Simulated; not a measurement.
# Yb2O2Se, PBE: a self-consistent calculation at fixed positions

Program: an electronic-structure code (development build), plane waves with its own PAW datasets. The cell is a known structure type with other elements put in, at an estimated volume. It was generated, and needn't be a real material.

## Input

Lengths are in Å, energies in eV and positions fractional. Keys for the starting density, mixing and convergence are left out.

```yaml
crystal:
  lattice:
    - [1.872603, 3.243441, 0.0]
    - [-1.872603, 3.243441, 0.0]
    - [0.0, 0.0, 6.555491]
  atoms:
    - { symbol: Yb, position: [0.3333, 0.3334, 0.29] }
    - { symbol: Yb, position: [0.6667, 0.6666, 0.71] }
    - { symbol: O, position: [0.3333, 0.3334, 0.62] }
    - { symbol: O, position: [0.6667, 0.6666, 0.38] }
    - { symbol: Se, position: [0.0, 0.0, 0.0] }
kpoints:
  mp_grid: { grid: [6, 6, 3], shift: [0.0, 0.0, 0.5] }
magnetization:
  spin_polarized: false
scf:
  occupations: { method: fermi_dirac }
  lower_state_search: "off"
hamiltonian:
  pseudopotentials: { kind: paw }
  xc: pbe
basis:
  ecutwfc: 420
```

## Result

- Free energy: -34201.6040 eV per cell, -6840.3208 eV per atom (its zero depends on the PAW datasets)
- Energy extrapolated to zero smearing: -34201.4002 eV per cell
- Valence electrons: 76
- k-points at the start of the run: 34
- Spin: not polarised

Electrons near each atom are the smooth valence density's integral over a sphere (radii in Å: Yb 1.40, O 0.95, Se 1.40). The spheres may overlap, only waves up to 11 Å⁻¹ are summed, and the values aren't ionic charges.

| Atom | Electrons |
|---|---|
| Yb 1 | 22.22 |
| Yb 2 | 22.22 |
| O 3 | 5.74 |
| O 4 | 5.74 |
| Se 5 | 15.19 |

Long-wave Fourier components of the smooth valence density, as the integral over the cell of the density times exp(-iG·r), in electrons:

| h k l | d, Å | Re | Im |
|---|---|---|---|
| 0 0 1 | 6.556 | -4.46 | 0.00 |
| 0 0 2 | 3.278 | -18.0 | 0.00 |
| 0 1 0 | 3.243 | -10.5 | 0.00 |
| 1 0 0 | 3.243 | -10.5 | 0.00 |
| 1 1 0 | 3.243 | -10.5 | 0.00 |
| 0 1 1 | 2.907 | -3.67 | 0.00 |
| 0 1 -1 | 2.907 | 39.6 | 0.00 |
| 1 0 1 | 2.907 | -3.69 | 0.00 |
| 1 0 -1 | 2.907 | 39.6 | 0.00 |
| 1 1 1 | 2.907 | 39.6 | 0.00 |
| 1 1 -1 | 2.907 | -3.69 | 0.00 |
| 0 1 2 | 2.305 | 25.6 | 0.00 |
| 0 1 -2 | 2.305 | 15.5 | 0.00 |
| 1 0 2 | 2.305 | 25.6 | 0.00 |

This state isn't known to be the ground state.
